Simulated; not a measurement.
# Cs3Se2O8H, a composed functional: a self-consistent calculation at fixed positions

Program: an electronic-structure code (development build), plane waves with its own PAW datasets. The cell matches entry 2100810 of the Crystallography Open Database, at 0.988 times its volume per atom.

## Input

Lengths are in Å, energies in eV and positions fractional. Keys for the starting density, mixing and convergence are left out.

```yaml
crystal:
  lattice:
    - [5.4020523, 3.16513, 0.0]
    - [5.4020523, -3.16513, 0.0]
    - [3.18797038, 0.0, -7.74034682]
  atoms:
    - { symbol: Cs, position: [0.0, 0.0, 0.0] }
    - { symbol: Cs, position: [0.19775, 0.19775, 0.39309] }
    - { symbol: Cs, position: [0.80225, 0.80225, 0.60691] }
    - { symbol: Se, position: [0.42695, 0.42695, 0.76459] }
    - { symbol: Se, position: [0.57305, 0.57305, 0.23541] }
    - { symbol: O, position: [0.6984, 0.27338, 0.30997] }
    - { symbol: O, position: [0.72662, 0.3016, 0.69003] }
    - { symbol: O, position: [0.3016, 0.72662, 0.69003] }
    - { symbol: O, position: [0.27338, 0.6984, 0.30997] }
    - { symbol: O, position: [0.39012, 0.39012, 0.97966] }
    - { symbol: O, position: [0.60988, 0.60988, 0.02034] }
    - { symbol: O, position: [0.28684, 0.28684, 0.73664] }
    - { symbol: O, position: [0.71316, 0.71316, 0.26336] }
    - { symbol: H, position: [0.5, 0.5, 0.0] }
kpoints:
  mp_grid: { grid: [4, 4, 3], shift: [0.5, 0.5, 0.5] }
magnetization:
  spin_polarized: false
scf:
  occupations: { method: fermi_dirac }
  lower_state_search: "off"
hamiltonian:
  pseudopotentials: { kind: paw }
  xc: { exchange: { rpbe: 0.49, b88: 0.51 }, correlation: lyp }
basis:
  ecutwfc: 420
```

## Result

- Free energy: -32573.3634 eV per cell, -2326.6688 eV per atom (its zero depends on the PAW datasets)
- Energy extrapolated to zero smearing: -32573.3634 eV per cell
- Valence electrons: 108
- k-points at the start of the run: 16
- Spin: not polarised

Electrons near each atom are the smooth valence density's integral over a sphere (radii in Å: Cs 1.40, Se 1.40, O 0.95, H 0.66). The spheres may overlap, only waves up to 11 Å⁻¹ are summed, and the values aren't ionic charges.

| Atom | Electrons |
|---|---|
| Cs 1 | 6.71 |
| Cs 2 | 6.70 |
| Cs 3 | 6.70 |
| Se 4 | 18.42 |
| Se 5 | 18.42 |
| O 6 | 5.81 |
| O 7 | 5.81 |
| O 8 | 5.81 |
| O 9 | 5.81 |
| O 10 | 5.82 |
| O 11 | 5.82 |
| O 12 | 5.81 |
| O 13 | 5.81 |
| H 14 | 0.74 |

Long-wave Fourier components of the smooth valence density, as its integral over the cell times exp(-iG·r), in electrons:

| h k l | d, Å | Re | Im |
|---|---|---|---|
| 0 0 1 | 7.740 | 1.31 | 0.00 |
| 0 1 0 | 5.347 | -31.2 | 0.00 |
| 1 0 0 | 5.347 | -31.2 | 0.00 |
| 1 1 1 | 5.194 | -17.9 | 0.00 |
| 1 1 0 | 4.995 | 27.3 | 0.00 |
| 0 1 1 | 4.890 | 9.72 | 0.00 |
| 1 0 1 | 4.890 | 9.72 | 0.00 |
| 0 1 -1 | 4.032 | -21.9 | 0.00 |
| 1 0 -1 | 4.032 | -21.9 | 0.00 |
| 0 0 2 | 3.870 | -31.6 | 0.00 |
| 1 1 2 | 3.851 | -16.9 | 0.00 |
| 1 1 -1 | 3.616 | 30.4 | 0.00 |
| 0 1 2 | 3.491 | 31.6 | 0.00 |
| 1 0 2 | 3.491 | 31.6 | 0.00 |

This state isn't known to be the ground state.
